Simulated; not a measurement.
# H2Al2B2, r2SCAN: a self-consistent calculation at fixed positions

Program: an electronic-structure code (development build), plane waves with its own PAW datasets. The cell is a known structure type with other elements put in, then strained and with its atoms displaced. It was generated, and needn't be a real material.

## Input

Lengths are in Å, energies in eV and positions fractional. Keys for the starting density, mixing and convergence are left out.

```yaml
crystal:
  lattice:
    - [2.893648, -0.027133, -0.001443]
    - [1.505749, -6.325192, -0.017481]
    - [0.001398, -0.007477, -2.831972]
  atoms:
    - { symbol: H, position: [0.968634, 0.187257, 0.766169] }
    - { symbol: H, position: [0.085215, 0.854641, 0.248538] }
    - { symbol: Al, position: [0.360682, 0.378581, 0.1711] }
    - { symbol: Al, position: [0.624671, 0.628565, 0.723906] }
    - { symbol: B, position: [0.402312, 0.059182, 0.280399] }
    - { symbol: B, position: [0.4816, 0.929274, 0.72723] }
kpoints:
  mp_grid: { grid: [6, 3, 6], shift: [0.0, 0.5, 0.5] }
magnetization:
  spin_polarized: false
scf:
  occupations: { method: fermi_dirac }
  lower_state_search: "off"
hamiltonian:
  pseudopotentials: { kind: paw }
  xc: r2scan
basis:
  ecutwfc: 500
```

## Result

- Free energy: -1419.4610 eV per cell, -236.5768 eV per atom (its zero depends on the PAW datasets)
- Energy extrapolated to zero smearing: -1419.4383 eV per cell
- Valence electrons: 14
- k-points at the start of the run: 54
- Spin: not polarised

Electrons near each atom are the smooth valence density's integral over a sphere (radii in Å: H 0.66, Al 1.40, B 1.15). The spheres may overlap, only waves up to 11 Å⁻¹ are summed, and the values aren't ionic charges.

| Atom | Electrons |
|---|---|
| H 1 | 0.54 |
| H 2 | 0.52 |
| Al 3 | 2.55 |
| Al 4 | 2.70 |
| B 5 | 3.23 |
| B 6 | 3.33 |

Long-wave Fourier components of the smooth valence density, as its integral over the cell times exp(-iG·r), in electrons:

| h k l | d, Å | Re | Im |
|---|---|---|---|
| 0 1 0 | 6.311 | 2.56 | 0.12 |
| 0 2 0 | 3.155 | 1.47 | 0.33 |
| 0 0 1 | 2.832 | -0.26 | 0.13 |
| 1 1 0 | 2.832 | -1.62 | -1.31 |
| 1 0 0 | 2.809 | -1.96 | -1.07 |
| 0 1 1 | 2.589 | -0.63 | -0.26 |
| 0 1 -1 | 2.579 | -0.21 | 0.00 |
| 1 2 0 | 2.405 | -1.55 | -0.63 |
| 1 -1 0 | 2.363 | -1.15 | -0.36 |
| 0 2 1 | 2.113 | -0.57 | -0.39 |
| 0 3 0 | 2.104 | -0.68 | 0.40 |
| 0 2 -1 | 2.102 | 0.12 | 0.16 |
| 1 1 1 | 2.005 | 0.68 | -0.12 |
| 1 1 -1 | 2.000 | -0.17 | 0.04 |

This state isn't known to be the ground state.
